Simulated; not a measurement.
# Hg4Ba4S8, BLYP: a self-consistent calculation at fixed positions

Program: an electronic-structure code (development build), plane waves with its own PAW datasets. The cell is strained, with displaced atoms. It was generated, and needn't be a real material.

## Input

Lengths are in Å, energies in eV and positions fractional. Keys for the starting density, mixing and convergence are left out.

```yaml
crystal:
  lattice:
    - [4.131599, 0.001155, 0.013902]
    - [0.003946, 14.112066, -0.007158]
    - [0.024181, -0.003644, 7.190874]
  atoms:
    - { symbol: Hg, position: [0.993615, 0.36185, 0.570415] }
    - { symbol: Hg, position: [0.997145, 0.64079, 0.068135] }
    - { symbol: Hg, position: [0.01082, 0.150002, 0.24002] }
    - { symbol: Hg, position: [0.00715, 0.850633, 0.745568] }
    - { symbol: Ba, position: [0.495166, 0.395185, 0.075928] }
    - { symbol: Ba, position: [0.494156, 0.599151, 0.568925] }
    - { symbol: Ba, position: [0.486352, 0.108753, 0.750589] }
    - { symbol: Ba, position: [0.48971, 0.888798, 0.252755] }
    - { symbol: S, position: [0.004861, 0.514345, 0.298962] }
    - { symbol: S, position: [0.992642, 0.482602, 0.792927] }
    - { symbol: S, position: [0.993216, 0.237539, 0.96762] }
    - { symbol: S, position: [0.996621, 0.763919, 0.469623] }
    - { symbol: S, position: [0.502738, 0.280381, 0.460485] }
    - { symbol: S, position: [0.493483, 0.724401, 0.963412] }
    - { symbol: S, position: [0.002763, 0.030997, 0.461132] }
    - { symbol: S, position: [0.001404, 0.967657, 0.951144] }
kpoints:
  mp_grid: { grid: [4, 2, 3], shift: [0.5, 0.0, 0.5] }
magnetization:
  spin_polarized: false
scf:
  occupations: { method: fermi_dirac }
  lower_state_search: "off"
hamiltonian:
  pseudopotentials: { kind: paw }
  xc: blyp
basis:
  ecutwfc: 420
```

## Result

- Free energy: -86507.5847 eV per cell, -5406.7240 eV per atom (its zero depends on the PAW datasets)
- Energy extrapolated to zero smearing: -86507.5846 eV per cell
- Valence electrons: 168
- k-points at the start of the run: 12
- Spin: not polarised

Electrons near each atom are the smooth valence density's integral over a sphere (radii in Å: Hg 1.40, Ba 1.40, S 1.32). The spheres may overlap, only waves up to 11 Å⁻¹ are summed, and the values aren't ionic charges.

| Atom | Electrons |
|---|---|
| Hg 1 | 18.72 |
| Hg 2 | 18.66 |
| Hg 3 | 18.72 |
| Hg 4 | 18.79 |
| Ba 5 | 7.39 |
| Ba 6 | 7.40 |
| Ba 7 | 7.38 |
| Ba 8 | 7.38 |
| S 9 | 5.44 |
| S 10 | 5.48 |
| S 11 | 5.45 |
| S 12 | 5.44 |
| S 13 | 5.36 |
| S 14 | 5.35 |
| S 15 | 5.44 |
| S 16 | 5.53 |

Long-wave Fourier components of the smooth valence density, as the integral over the cell of the density times exp(-iG·r), in electrons:

| h k l | d, Å | Re | Im |
|---|---|---|---|
| 0 1 0 | 14.112 | -3.84 | -0.03 |
| 0 0 1 | 7.191 | 0.19 | 0.29 |
| 0 2 0 | 7.056 | -10.3 | 1.03 |
| 0 1 -1 | 6.410 | 12.3 | 16.3 |
| 0 1 1 | 6.404 | -10.6 | 17.0 |
| 0 2 -1 | 5.039 | 27.3 | -21.4 |
| 0 2 1 | 5.034 | -30.3 | -19.7 |
| 0 3 0 | 4.704 | -3.13 | -0.75 |
| 1 0 0 | 4.131 | 55.7 | -1.90 |
| 1 1 0 | 3.966 | 0.94 | -1.83 |
| 1 -1 0 | 3.965 | 0.44 | -2.18 |
| 0 3 -1 | 3.938 | -2.47 | 8.55 |
| 0 3 1 | 3.935 | 2.97 | 8.67 |
| 0 0 2 | 3.595 | -0.71 | -17.8 |

This state isn't known to be the ground state.
